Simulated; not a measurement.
# Br8Be4, a composed functional: a self-consistent calculation at fixed positions

Program: an electronic-structure code (development build), plane waves with its own PAW datasets. The cell is a slab in vacuum. It was generated, and needn't be a real material.

## Input

Lengths are in Å, energies in eV and positions fractional. Keys for the starting density, mixing and convergence are left out.

```yaml
crystal:
  lattice:
    - [6.443671, 0.0, 0.0]
    - [-1.621068, -6.276778, 0.0]
    - [0.0, 0.0, 23.2233665]
  atoms:
    - { symbol: Br, position: [0.273923, 0.170332, 0.63398933] }
    - { symbol: Br, position: [0.821181, 0.614104, 0.46808163] }
    - { symbol: Br, position: [0.89985, 0.16098, 0.36601067] }
    - { symbol: Br, position: [0.305258, 0.629803, 0.54901352] }
    - { symbol: Br, position: [0.306318, 0.606626, 0.38491046] }
    - { symbol: Br, position: [0.779354, 0.130761, 0.55932951] }
    - { symbol: Br, position: [0.352698, 0.191287, 0.44858003] }
    - { symbol: Br, position: [0.818511, 0.721818, 0.61718792] }
    - { symbol: Be, position: [0.202648, 0.235416, 0.37778742] }
    - { symbol: Be, position: [0.692252, 0.775225, 0.54382805] }
    - { symbol: Be, position: [0.444273, 0.495919, 0.46166548] }
    - { symbol: Be, position: [0.910358, 0.060355, 0.61979498] }
kpoints:
  mp_grid: { grid: [3, 3, 1], shift: [0.5, 0.5, 0.0] }
magnetization:
  spin_polarized: false
scf:
  occupations: { method: fermi_dirac }
  lower_state_search: "off"
hamiltonian:
  pseudopotentials: { kind: paw }
  xc: { exchange: r2scan, correlation: pbe }
efield:
  axis: 3
  dipole_correction: true
  amplitude: 0.042
basis:
  ecutwfc: 500
```

## Result

- Free energy: -22722.4045 eV per cell, -1893.5337 eV per atom (its zero depends on the PAW datasets)
- Energy extrapolated to zero smearing: -22722.4045 eV per cell
- Valence electrons: 64
- k-points at the start of the run: 5
- Spin: not polarised

Electrons near each atom are the smooth valence density's integral over a sphere (radii in Å: Br 1.40, Be 1.31). The spheres may overlap, only waves up to 11 Å⁻¹ are summed, and the values aren't ionic charges.

| Atom | Electrons |
|---|---|
| Br 1 | 6.11 |
| Br 2 | 6.13 |
| Br 3 | 6.25 |
| Br 4 | 6.09 |
| Br 5 | 6.20 |
| Br 6 | 6.40 |
| Br 7 | 6.39 |
| Br 8 | 6.34 |
| Be 9 | 2.45 |
| Be 10 | 2.13 |
| Be 11 | 2.19 |
| Be 12 | 2.58 |

Long-wave Fourier components of the smooth valence density, as its integral over the cell times exp(-iG·r), in electrons:

| h k l | d, Å | Re | Im |
|---|---|---|---|
| 0 0 1 | 23.223 | -52.4 | 1.17 |
| 0 0 2 | 11.612 | 24.8 | -1.89 |
| 0 0 3 | 7.741 | 2.10 | 1.93 |
| 0 1 0 | 6.277 | -1.85 | -2.74 |
| 1 0 0 | 6.239 | 2.19 | -1.64 |
| 0 1 1 | 6.059 | -0.02 | 4.70 |
| 0 1 -1 | 6.059 | 5.58 | -2.63 |
| 1 0 1 | 6.025 | -3.03 | 0.33 |
| 1 0 -1 | 6.025 | 1.86 | 1.01 |
| 0 0 4 | 5.806 | -15.4 | -1.37 |
| 0 1 2 | 5.522 | -0.25 | -3.06 |
| 0 1 -2 | 5.522 | -8.99 | 8.09 |
| 1 0 2 | 5.496 | 2.03 | 1.12 |
| 1 0 -2 | 5.496 | -7.79 | 1.81 |

This state isn't known to be the ground state.
